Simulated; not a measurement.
# Se8Ge8, PBE: a self-consistent calculation at fixed positions

Program: an electronic-structure code (development build), plane waves with its own PAW datasets. The cell is a slab in vacuum. It was generated, and needn't be a real material.

## Input

Lengths are in Å, energies in eV and positions fractional. Keys for the starting density, mixing and convergence are left out.

```yaml
crystal:
  lattice:
    - [4.493146, 0.0, 0.0]
    - [-0.042236, 11.000477, 0.0]
    - [0.0, 0.0, 17.473006]
  atoms:
    - { symbol: Se, position: [0.545784, 0.154608, 0.069838] }
    - { symbol: Se, position: [0.429321, 0.153776, 0.271987] }
    - { symbol: Se, position: [0.007079, 0.325805, 0.143373] }
    - { symbol: Se, position: [0.05061, 0.331441, 0.404546] }
    - { symbol: Se, position: [0.042812, 0.659756, 0.067164] }
    - { symbol: Se, position: [0.948487, 0.660237, 0.286761] }
    - { symbol: Se, position: [0.452947, 0.871254, 0.179909] }
    - { symbol: Se, position: [0.504971, 0.834855, 0.402699] }
    - { symbol: Ge, position: [0.540336, 0.38454, 0.058284] }
    - { symbol: Ge, position: [0.623447, 0.40036, 0.266886] }
    - { symbol: Ge, position: [0.178132, 0.117008, 0.164711] }
    - { symbol: Ge, position: [0.171652, 0.129853, 0.393401] }
    - { symbol: Ge, position: [0.905125, 0.886151, 0.038571] }
    - { symbol: Ge, position: [0.862882, 0.887877, 0.270719] }
    - { symbol: Ge, position: [0.457609, 0.602521, 0.172989] }
    - { symbol: Ge, position: [0.344865, 0.642755, 0.395917] }
kpoints:
  mp_grid: { grid: [4, 2, 1], shift: [0.5, 0.5, 0.0] }
magnetization:
  spin_polarized: false
scf:
  occupations: { method: fermi_dirac }
  lower_state_search: "off"
hamiltonian:
  pseudopotentials: { kind: paw }
  xc: pbe
basis:
  ecutwfc: 420
```

## Result

- Free energy: -78109.2328 eV per cell, -4881.8270 eV per atom (its zero depends on the PAW datasets)
- Energy extrapolated to zero smearing: -78109.1773 eV per cell
- Valence electrons: 240
- k-points at the start of the run: 4
- Spin: not polarised

Electrons near each atom are the smooth valence density's integral over a sphere (radii in Å: Se 1.40, Ge 1.40). The spheres may overlap, only waves up to 11 Å⁻¹ are summed, and the values aren't ionic charges.

| Atom | Electrons |
|---|---|
| Se 1 | 15.01 |
| Se 2 | 15.15 |
| Se 3 | 14.97 |
| Se 4 | 14.93 |
| Se 5 | 14.86 |
| Se 6 | 14.96 |
| Se 7 | 14.91 |
| Se 8 | 15.02 |
| Ge 9 | 12.53 |
| Ge 10 | 12.35 |
| Ge 11 | 13.10 |
| Ge 12 | 12.76 |
| Ge 13 | 12.30 |
| Ge 14 | 12.63 |
| Ge 15 | 12.42 |
| Ge 16 | 12.74 |

Long-wave Fourier components of the smooth valence density, as its integral over the cell times exp(-iG·r), in electrons:

| h k l | d, Å | Re | Im |
|---|---|---|---|
| 0 0 1 | 17.473 | 28.1 | -165 |
| 0 1 0 | 11.001 | 4.31 | -1.57 |
| 0 1 1 | 9.309 | -0.36 | -9.08 |
| 0 1 -1 | 9.309 | 1.83 | -2.75 |
| 0 0 2 | 8.736 | -22.3 | -15.9 |
| 0 1 2 | 6.841 | -13.6 | -2.09 |
| 0 1 -2 | 6.841 | 8.13 | -2.92 |
| 0 0 3 | 5.824 | 11.6 | -51.3 |
| 0 2 0 | 5.500 | -34.9 | -2.15 |
| 0 2 1 | 5.246 | 0.02 | 22.7 |
| 0 2 -1 | 5.246 | 10.9 | -20.3 |
| 0 1 3 | 5.147 | -9.94 | 14.2 |
| 0 1 -3 | 5.147 | 8.41 | 3.92 |
| 0 2 2 | 4.655 | -6.03 | -0.69 |

This state isn't known to be the ground state.
